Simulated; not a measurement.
# PbSr3O, BLYP: a self-consistent calculation at fixed positions

Program: an electronic-structure code (development build), plane waves with its own PAW datasets. The cell is strained, with displaced atoms. It was generated, and needn't be a real material.

## Input

Lengths are in Å, energies in eV and positions fractional. Keys for the starting density, mixing and convergence are left out.

```yaml
crystal:
  lattice:
    - [5.353745, 0.055906, 0.037197]
    - [0.055906, 5.369575, -0.06612]
    - [0.037197, -0.06612, 5.19818]
  atoms:
    - { symbol: Pb, position: [0.49065, 0.489244, 0.502527] }
    - { symbol: Sr, position: [0.49951, 0.002435, 0.993768] }
    - { symbol: Sr, position: [0.997268, 0.489694, 0.013096] }
    - { symbol: Sr, position: [0.999626, 0.00526, 0.505984] }
    - { symbol: O, position: [0.008922, 0.006472, 0.002699] }
kpoints:
  mp_grid: { grid: [4, 4, 4], shift: [0.5, 0.0, 0.5] }
magnetization:
  spin_polarized: false
scf:
  occupations: { method: fermi_dirac }
  lower_state_search: "off"
hamiltonian:
  pseudopotentials: { kind: paw }
  xc: blyp
basis:
  ecutwfc: 420
```

## Result

- Free energy: -23179.0040 eV per cell, -4635.8008 eV per atom (its zero depends on the PAW datasets)
- Energy extrapolated to zero smearing: -23179.0007 eV per cell
- Valence electrons: 50
- k-points at the start of the run: 32
- Spin: not polarised

Electrons near each atom are the smooth valence density's integral over a sphere (radii in Å: Pb 1.40, Sr 1.40, O 0.95). The spheres may overlap, only waves up to 11 Å⁻¹ are summed, and the values aren't ionic charges.

| Atom | Electrons |
|---|---|
| Pb 1 | 12.13 |
| Sr 2 | 8.04 |
| Sr 3 | 8.04 |
| Sr 4 | 8.05 |
| O 5 | 5.60 |

Long-wave Fourier components of the smooth valence density, as the integral over the cell of the density times exp(-iG·r), in electrons:

| h k l | d, Å | Re | Im |
|---|---|---|---|
| 0 1 0 | 5.367 | 1.56 | -1.86 |
| 1 0 0 | 5.352 | 1.56 | -0.88 |
| 0 0 1 | 5.197 | 1.54 | 0.05 |
| 1 1 0 | 3.831 | 8.68 | 0.08 |
| 0 1 -1 | 3.781 | 8.70 | -0.55 |
| 1 0 1 | 3.756 | 8.61 | -0.40 |
| 1 -1 0 | 3.751 | 8.64 | 0.21 |
| 1 0 -1 | 3.702 | 8.50 | 1.01 |
| 0 1 1 | 3.687 | 8.53 | 0.81 |
| 1 1 -1 | 3.095 | -17.2 | -2.04 |
| 1 -1 1 | 3.082 | -17.2 | 0.39 |
| 1 1 1 | 3.072 | -17.2 | -1.18 |
| 1 -1 -1 | 3.002 | -16.7 | -0.45 |
| 0 2 0 | 2.684 | 22.7 | 0.65 |

This state isn't known to be the ground state.
